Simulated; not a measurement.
# AgMgAs, r2SCAN: a self-consistent calculation at fixed positions

Program: an electronic-structure code (development build), plane waves with its own PAW datasets. The cell matches entry 1509198 of the Crystallography Open Database, at 1.034 times its volume per atom.

## Input

Lengths are in Å, energies in eV and positions fractional. Keys for the starting density, mixing and convergence are left out.

```yaml
crystal:
  lattice:
    - [0.0, 3.155027, 3.155027]
    - [3.155027, 0.0, 3.155027]
    - [3.155027, 3.155027, 0.0]
  atoms:
    - { symbol: Ag, position: [0.25, 0.25, 0.25] }
    - { symbol: Mg, position: [0.0, 0.0, 0.0] }
    - { symbol: As, position: [0.5, 0.5, 0.5] }
kpoints:
  mp_grid: { grid: [5, 5, 5], shift: [0.0, 0.0, 0.0] }
magnetization:
  spin_polarized: false
scf:
  occupations: { method: fermi_dirac }
  lower_state_search: "off"
hamiltonian:
  pseudopotentials: { kind: paw }
  xc: r2scan
basis:
  ecutwfc: 500
```

## Result

- Free energy: -14395.6414 eV per cell, -4798.5471 eV per atom (its zero depends on the PAW datasets)
- Energy extrapolated to zero smearing: -14395.6354 eV per cell
- Valence electrons: 44
- k-points at the start of the run: 10
- Spin: not polarised

Electrons near each atom are the smooth valence density's integral over a sphere (radii in Å: Ag 1.40, Mg 1.40, As 1.40). The spheres may overlap, only waves up to 11 Å⁻¹ are summed, and the values aren't ionic charges.

| Atom | Electrons |
|---|---|
| Ag 1 | 18.23 |
| Mg 2 | 8.84 |
| As 3 | 14.06 |

Long-wave Fourier components of the smooth valence density, as its integral over the cell times exp(-iG·r), in electrons:

| h k l | d, Å | Re | Im |
|---|---|---|---|
| 0 1 0 | 3.643 | -3.70 | -14.3 |
| 1 0 0 | 3.643 | -3.70 | -14.3 |
| 1 1 1 | 3.643 | -3.70 | 14.3 |
| 0 0 1 | 3.643 | -3.70 | -14.3 |
| 0 1 1 | 3.155 | 4.49 | 0.00 |
| 1 0 1 | 3.155 | 4.49 | 0.00 |
| 1 1 0 | 3.155 | 4.49 | 0.00 |
| 0 1 -1 | 2.231 | 23.6 | 0.00 |
| 1 0 -1 | 2.231 | 23.6 | 0.00 |
| 1 1 2 | 2.231 | 23.6 | 0.00 |
| 1 2 1 | 2.231 | 23.6 | 0.00 |
| 1 -1 0 | 2.231 | 23.6 | 0.00 |
| 2 1 1 | 2.231 | 23.6 | 0.00 |
| 0 1 2 | 1.903 | -1.15 | 7.71 |

This state isn't known to be the ground state.
